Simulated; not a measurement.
# Pt4Na2, PBEsol: a self-consistent calculation at fixed positions

Program: an electronic-structure code (development build), plane waves with its own PAW datasets. The cell is strained, with displaced atoms. It was generated, and needn't be a real material.

## Input

Lengths are in Å, energies in eV and positions fractional. Keys for the starting density, mixing and convergence are left out.

```yaml
crystal:
  lattice:
    - [0.003563, 4.031938, 3.714891]
    - [3.795638, 0.001574, 3.71688]
    - [3.747074, 3.985362, 0.050138]
  atoms:
    - { symbol: Pt, position: [0.49983, 0.496081, 0.485261] }
    - { symbol: Pt, position: [0.002594, 0.498218, 0.536629] }
    - { symbol: Pt, position: [0.49641, 0.503164, 0.995673] }
    - { symbol: Pt, position: [0.496143, 0.031454, 0.49989] }
    - { symbol: Na, position: [0.147758, 0.118979, 0.129068] }
    - { symbol: Na, position: [0.881534, 0.89949, 0.88793] }
kpoints:
  mp_grid: { grid: [4, 4, 4], shift: [0.0, 0.5, 0.5] }
magnetization:
  spin_polarized: false
scf:
  occupations: { method: fermi_dirac }
  lower_state_search: "off"
hamiltonian:
  pseudopotentials: { kind: paw }
  xc: pbesol
basis:
  ecutwfc: 420
```

## Result

- Free energy: -52488.0866 eV per cell, -8748.0144 eV per atom (its zero depends on the PAW datasets)
- Energy extrapolated to zero smearing: -52488.0443 eV per cell
- Valence electrons: 90
- k-points at the start of the run: 32
- Spin: not polarised

Electrons near each atom are the smooth valence density's integral over a sphere (radii in Å: Pt 1.40, Na 1.40). The spheres may overlap, only waves up to 11 Å⁻¹ are summed, and the values aren't ionic charges.

| Atom | Electrons |
|---|---|
| Pt 1 | 17.04 |
| Pt 2 | 17.01 |
| Pt 3 | 17.02 |
| Pt 4 | 17.04 |
| Na 5 | 8.35 |
| Na 6 | 8.35 |

Long-wave Fourier components of the smooth valence density, as its integral over the cell times exp(-iG·r), in electrons:

| h k l | d, Å | Re | Im |
|---|---|---|---|
| 1 1 1 | 4.429 | 17.9 | -4.93 |
| 0 1 0 | 4.426 | -16.7 | -3.68 |
| 1 0 0 | 4.419 | -18.0 | -1.85 |
| 0 0 1 | 4.350 | -16.5 | 1.67 |
| 1 0 1 | 4.007 | 0.02 | 4.25 |
| 0 1 1 | 3.769 | 1.63 | 0.95 |
| 1 1 0 | 3.690 | 0.82 | 2.53 |
| 1 -1 0 | 2.762 | 12.7 | -2.20 |
| 2 1 1 | 2.732 | -12.3 | 3.43 |
| 1 1 2 | 2.730 | -11.2 | 12.0 |
| 0 1 -1 | 2.698 | 12.4 | 4.01 |
| 1 2 1 | 2.656 | -12.3 | 3.13 |
| 1 0 -1 | 2.619 | 12.5 | -3.04 |
| 2 0 1 | 2.397 | -25.4 | 3.69 |

This state isn't known to be the ground state.
